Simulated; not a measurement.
# Ga2In2Li2, PBE0: a self-consistent calculation at fixed positions

Program: an electronic-structure code (development build), plane waves with its own PAW datasets. The cell is a known structure type with other elements put in, at an estimated volume. It was generated, and needn't be a real material.

## Input

Lengths are in Å, energies in eV and positions fractional. Keys for the starting density, mixing and convergence are left out.

```yaml
crystal:
  lattice:
    - [4.35913, 0.0, 0.0]
    - [-2.179565, 3.775121, 0.0]
    - [0.0, 0.0, 7.082151]
  atoms:
    - { symbol: Ga, position: [0.3333, 0.6667, 0.059] }
    - { symbol: Ga, position: [0.6666, 0.3333, 0.559] }
    - { symbol: In, position: [0.3333, 0.6667, 0.444] }
    - { symbol: In, position: [0.6666, 0.3333, 0.944] }
    - { symbol: Li, position: [0.0, 0.0, 0.247] }
    - { symbol: Li, position: [0.0, 0.0, 0.747] }
kpoints:
  mp_grid: { grid: [3, 3, 2], shift: [0, 0, 0] }
magnetization:
  spin_polarized: false
scf:
  occupations: { method: methfessel_paxton, width: 0.2407 }
hamiltonian:
  pseudopotentials: { kind: paw }
  xc: pbe0
basis:
  ecutwfc: 420
```

## Result

The hybrid ran on the mesh above. Its free energy and density were then corrected to a 5×5×3 mesh, by adding the change that a PBE run showed between the two meshes.

- Free energy: -19179.3943 eV per cell, -3196.5657 eV per atom (its zero depends on the PAW datasets)
- Valence electrons: 58
- k-points at the start of the run: 8
- Spin: not polarised

Electrons near each atom are the smooth valence density's integral over a sphere (radii in Å: Ga 1.40, In 1.40, Li 1.40). The spheres may overlap, only waves up to 11 Å⁻¹ are summed, and the values aren't ionic charges.

| Atom | Electrons |
|---|---|
| Ga 1 | 12.10 |
| Ga 2 | 12.10 |
| In 3 | 11.60 |
| In 4 | 11.60 |
| Li 5 | 2.61 |
| Li 6 | 2.61 |

Long-wave Fourier components of the smooth valence density, as its integral over the cell times exp(-iG·r), in electrons:

| h k l | d, Å | Re | Im |
|---|---|---|---|
| 0 1 0 | 3.775 | -15.0 | 0.00 |
| 1 0 0 | 3.775 | -15.1 | -0.01 |
| 1 -1 0 | 3.775 | -15.1 | -0.01 |
| 0 0 2 | 3.541 | 23.7 | -2.34 |
| 0 1 1 | 3.331 | 10.9 | 2.10 |
| 0 1 -1 | 3.331 | -10.9 | 2.10 |
| 1 0 1 | 3.331 | -10.9 | -2.10 |
| 1 0 -1 | 3.331 | 10.9 | -2.10 |
| 1 -1 1 | 3.331 | 10.9 | 2.10 |
| 1 -1 -1 | 3.331 | -10.9 | 2.10 |
| 0 1 2 | 2.583 | -14.4 | 1.25 |
| 0 1 -2 | 2.583 | -14.4 | -1.25 |
| 1 0 2 | 2.583 | -14.4 | 1.25 |
| 1 0 -2 | 2.583 | -14.4 | -1.25 |

This state isn't known to be the ground state.
